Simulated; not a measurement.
# TiRu3, PBE: a self-consistent calculation at fixed positions

Program: an electronic-structure code (development build), plane waves with its own PAW datasets. The cell is a known structure type with other elements put in, then strained and with its atoms displaced. It was generated, and needn't be a real material.

## Input

Lengths are in Å, energies in eV and positions fractional. Keys for the starting density, mixing and convergence are left out.

```yaml
crystal:
  lattice:
    - [3.758757, -0.002298, -0.001529]
    - [-0.002298, 3.757992, -0.006225]
    - [-0.001529, -0.006225, 3.750959]
  atoms:
    - { symbol: Ti, position: [0.008124, 0.006559, 0.998315] }
    - { symbol: Ru, position: [0.983786, 0.505931, 0.496652] }
    - { symbol: Ru, position: [0.490255, 0.002491, 0.498748] }
    - { symbol: Ru, position: [0.506844, 0.497057, 0.019283] }
kpoints:
  mp_grid: { grid: [5, 5, 5], shift: [0.0, 0.0, 0.5] }
magnetization:
  spin_polarized: false
scf:
  occupations: { method: fermi_dirac }
  lower_state_search: "off"
hamiltonian:
  pseudopotentials: { kind: paw }
  xc: pbe
basis:
  ecutwfc: 420
```

## Result

- Free energy: -20136.2221 eV per cell, -5034.0555 eV per atom (its zero depends on the PAW datasets)
- Energy extrapolated to zero smearing: -20136.1442 eV per cell
- Valence electrons: 60
- k-points at the start of the run: 63
- Spin: not polarised

Electrons near each atom are the smooth valence density's integral over a sphere (radii in Å: Ti 1.40, Ru 1.40). The spheres may overlap, only waves up to 11 Å⁻¹ are summed, and the values aren't ionic charges.

| Atom | Electrons |
|---|---|
| Ti 1 | 11.49 |
| Ru 2 | 15.56 |
| Ru 3 | 15.56 |
| Ru 4 | 15.57 |

Long-wave Fourier components of the smooth valence density, as its integral over the cell times exp(-iG·r), in electrons:

| h k l | d, Å | Re | Im |
|---|---|---|---|
| 1 0 0 | 3.759 | -2.92 | 0.52 |
| 0 1 0 | 3.758 | -2.87 | -0.32 |
| 0 0 1 | 3.751 | -2.95 | -1.63 |
| 0 1 -1 | 2.659 | -1.92 | -1.85 |
| 1 -1 0 | 2.659 | -1.89 | -2.45 |
| 1 0 -1 | 2.656 | -1.95 | -1.32 |
| 1 1 0 | 2.656 | -1.99 | -1.78 |
| 1 0 1 | 2.654 | -1.82 | 0.67 |
| 0 1 1 | 2.650 | -1.93 | 0.60 |
| 1 -1 1 | 2.171 | 24.7 | 0.41 |
| 1 1 -1 | 2.171 | 24.9 | 0.62 |
| 1 -1 -1 | 2.167 | 24.8 | 1.50 |
| 1 1 1 | 2.165 | 24.7 | -0.47 |
| 2 0 0 | 1.879 | 19.6 | 0.79 |

This state isn't known to be the ground state.
